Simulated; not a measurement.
# Se8Cu4La4, r2SCAN +U: a self-consistent calculation at fixed positions

Program: an electronic-structure code (development build), plane waves with its own PAW datasets. The cell is a known structure type with other elements put in, at an estimated volume. It was generated, and needn't be a real material.

## Input

Lengths are in Å, energies in eV and positions fractional. Keys for the starting density, mixing and convergence are left out.

```yaml
crystal:
  lattice:
    - [6.65023, 0.0, 0.0]
    - [0.0, 7.365587, 0.0]
    - [-0.873993, 0.0, 7.001862]
  atoms:
    - { symbol: Se, position: [0.0984, 0.38962, 0.2814] }
    - { symbol: Se, position: [0.9016, 0.88962, 0.2186] }
    - { symbol: Se, position: [0.9016, 0.61038, 0.7186] }
    - { symbol: Se, position: [0.0984, 0.11038, 0.7814] }
    - { symbol: Cu, position: [0.0755, 0.6604, 0.0504] }
    - { symbol: Cu, position: [0.9245, 0.1604, 0.4496] }
    - { symbol: Cu, position: [0.9245, 0.3396, 0.9496] }
    - { symbol: Cu, position: [0.0755, 0.8396, 0.5504] }
    - { symbol: La, position: [0.30583, 0.04681, 0.19861] }
    - { symbol: La, position: [0.69417, 0.54681, 0.30139] }
    - { symbol: La, position: [0.69417, 0.95319, 0.80139] }
    - { symbol: La, position: [0.30583, 0.45319, 0.69861] }
    - { symbol: Se, position: [0.5768, 0.27476, 0.9992] }
    - { symbol: Se, position: [0.4232, 0.77476, 0.5008] }
    - { symbol: Se, position: [0.4232, 0.72524, 0.0008] }
    - { symbol: Se, position: [0.5768, 0.22524, 0.4992] }
kpoints:
  mp_grid: { grid: [3, 3, 3], shift: [0.0, 0.0, 0.5] }
magnetization:
  spin_polarized: false
scf:
  occupations: { method: fermi_dirac }
  lower_state_search: "off"
hamiltonian:
  pseudopotentials: { kind: paw }
  xc: r2scan
  hubbard:
    projectors: all-electron-ortho-atomic
    sites: [{ species: Cu, l: d, u: 6.12, j: 0.83 }]
basis:
  ecutwfc: 500
```

## Result

- Free energy: -95430.9439 eV per cell, -5964.4340 eV per atom (its zero depends on the PAW datasets)
- Energy extrapolated to zero smearing: -95430.9439 eV per cell
- Valence electrons: 248
- k-points at the start of the run: 10
- Spin: not polarised

Electrons near each atom are the smooth valence density's integral over a sphere (radii in Å: Se 1.40, Cu 1.40, La 1.40). The spheres may overlap, only waves up to 11 Å⁻¹ are summed, and the values aren't ionic charges.

| Atom | Electrons |
|---|---|
| Se 1 | 15.26 |
| Se 2 | 15.26 |
| Se 3 | 15.26 |
| Se 4 | 15.26 |
| Cu 5 | 18.66 |
| Cu 6 | 18.66 |
| Cu 7 | 18.66 |
| Cu 8 | 18.66 |
| La 9 | 8.21 |
| La 10 | 8.21 |
| La 11 | 8.21 |
| La 12 | 8.21 |
| Se 13 | 15.29 |
| Se 14 | 15.29 |
| Se 15 | 15.29 |
| Se 16 | 15.29 |

Eigenvalues of the Hubbard occupation matrices (for one spin):

- Cu 5 3d: 0.98 0.98 0.99 0.99 0.99
- Cu 6 3d: 0.98 0.98 0.99 0.99 0.99
- Cu 7 3d: 0.98 0.98 0.99 0.99 0.99
- Cu 8 3d: 0.98 0.98 0.99 0.99 0.99

Long-wave Fourier components of the smooth valence density, as its integral over the cell times exp(-iG·r), in electrons:

| h k l | d, Å | Re | Im |
|---|---|---|---|
| 1 0 0 | 6.599 | 47.5 | 0.00 |
| 0 1 1 | 5.075 | -26.1 | 0.00 |
| 0 1 -1 | 5.075 | -26.1 | 0.00 |
| 1 1 0 | 4.915 | 23.5 | 0.00 |
| 1 -1 0 | 4.915 | -23.5 | 0.00 |
| 1 1 -1 | 4.210 | -25.2 | 0.00 |
| 1 -1 -1 | 4.210 | -25.2 | 0.00 |
| 1 1 1 | 3.859 | -10.7 | 0.00 |
| 1 -1 1 | 3.859 | -10.7 | 0.00 |
| 0 2 0 | 3.683 | -47.5 | 0.00 |
| 0 0 2 | 3.501 | 37.7 | 0.00 |
| 2 0 0 | 3.300 | 63.1 | 0.00 |
| 1 0 -2 | 3.265 | -10.7 | 0.00 |
| 0 2 1 | 3.259 | 17.7 | 0.00 |

This state isn't known to be the ground state.
